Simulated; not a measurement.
# O8Lu2V2, r2SCAN: a self-consistent calculation at fixed positions

Program: an electronic-structure code (development build), plane waves with its own PAW datasets. The cell is strained, with displaced atoms. It was generated, and needn't be a real material.

## Input

Lengths are in Å, energies in eV and positions fractional. Keys for the starting density, mixing and convergence are left out.

```yaml
crystal:
  lattice:
    - [-3.44993396, 3.64798289, 3.1137218]
    - [3.47388226, -3.66051008, 3.15502926]
    - [3.48686631, 3.69744243, -3.12790849]
  atoms:
    - { symbol: O, position: [0.53837795, 0.33673431, 0.17408723] }
    - { symbol: O, position: [0.07165341, 0.38613079, 0.28456241] }
    - { symbol: O, position: [0.1432749, 0.34360009, 0.79561023] }
    - { symbol: O, position: [0.09697276, 0.79686359, 0.68612216] }
    - { symbol: O, position: [0.20802252, 0.87824482, 0.31621341] }
    - { symbol: O, position: [0.66149894, 0.47547062, 0.82200298] }
    - { symbol: O, position: [0.57709466, 0.88878813, 0.68575269] }
    - { symbol: O, position: [0.67963508, 0.8581221, 0.19841923] }
    - { symbol: Lu, position: [0.99710366, 0.99748199, 0.01907253] }
    - { symbol: Lu, position: [0.74739159, 0.24540699, 0.50710323] }
    - { symbol: V, position: [0.49718538, 0.49799169, 3.596e-05] }
    - { symbol: V, position: [0.25495908, 0.75333938, 0.49185575] }
kpoints:
  mp_grid: { grid: [4, 4, 4], shift: [0.5, 0.0, 0.5] }
magnetization:
  spin_polarized: false
scf:
  occupations: { method: fermi_dirac, width: 0.0164 }
  lower_state_search: "off"
hamiltonian:
  pseudopotentials: { kind: paw }
  xc: r2scan
basis:
  ecutwfc: 500
```

## Result

- Free energy: -39885.7641 eV per cell, -3323.8137 eV per atom (its zero depends on the PAW datasets)
- Energy extrapolated to zero smearing: -39885.7641 eV per cell
- Valence electrons: 124
- k-points at the start of the run: 32
- Spin: not polarised

Electrons near each atom are the smooth valence density's integral over a sphere (radii in Å: O 0.95, Lu 1.40, V 1.40). The spheres may overlap, only waves up to 11 Å⁻¹ are summed, and the values aren't ionic charges.

| Atom | Electrons |
|---|---|
| O 1 | 5.76 |
| O 2 | 5.80 |
| O 3 | 5.72 |
| O 4 | 5.79 |
| O 5 | 6.00 |
| O 6 | 5.87 |
| O 7 | 5.82 |
| O 8 | 5.81 |
| Lu 9 | 22.80 |
| Lu 10 | 22.75 |
| V 11 | 15.24 |
| V 12 | 16.16 |

Long-wave Fourier components of the smooth valence density, as its integral over the cell times exp(-iG·r), in electrons:

| h k l | d, Å | Re | Im |
|---|---|---|---|
| 0 0 1 | 5.079 | 0.40 | -2.24 |
| 1 -1 0 | 5.026 | -0.74 | 0.56 |
| 0 1 -1 | 4.778 | 4.76 | 9.13 |
| 1 0 0 | 4.759 | 8.73 | 8.98 |
| 0 1 0 | 4.676 | 8.95 | -7.06 |
| 1 0 -1 | 4.640 | 8.07 | -3.04 |
| 1 -1 1 | 3.672 | 61.6 | -2.71 |
| 1 -1 -1 | 3.480 | 59.6 | 0.98 |
| 1 1 -1 | 3.134 | -2.68 | 3.28 |
| 1 0 1 | 2.894 | 3.54 | -5.04 |
| 0 1 -2 | 2.894 | 7.29 | 1.00 |
| 1 -2 1 | 2.883 | 6.87 | 0.40 |
| 2 -1 0 | 2.866 | 3.27 | -0.68 |
| 0 1 1 | 2.826 | 1.58 | -0.56 |

This state isn't known to be the ground state.
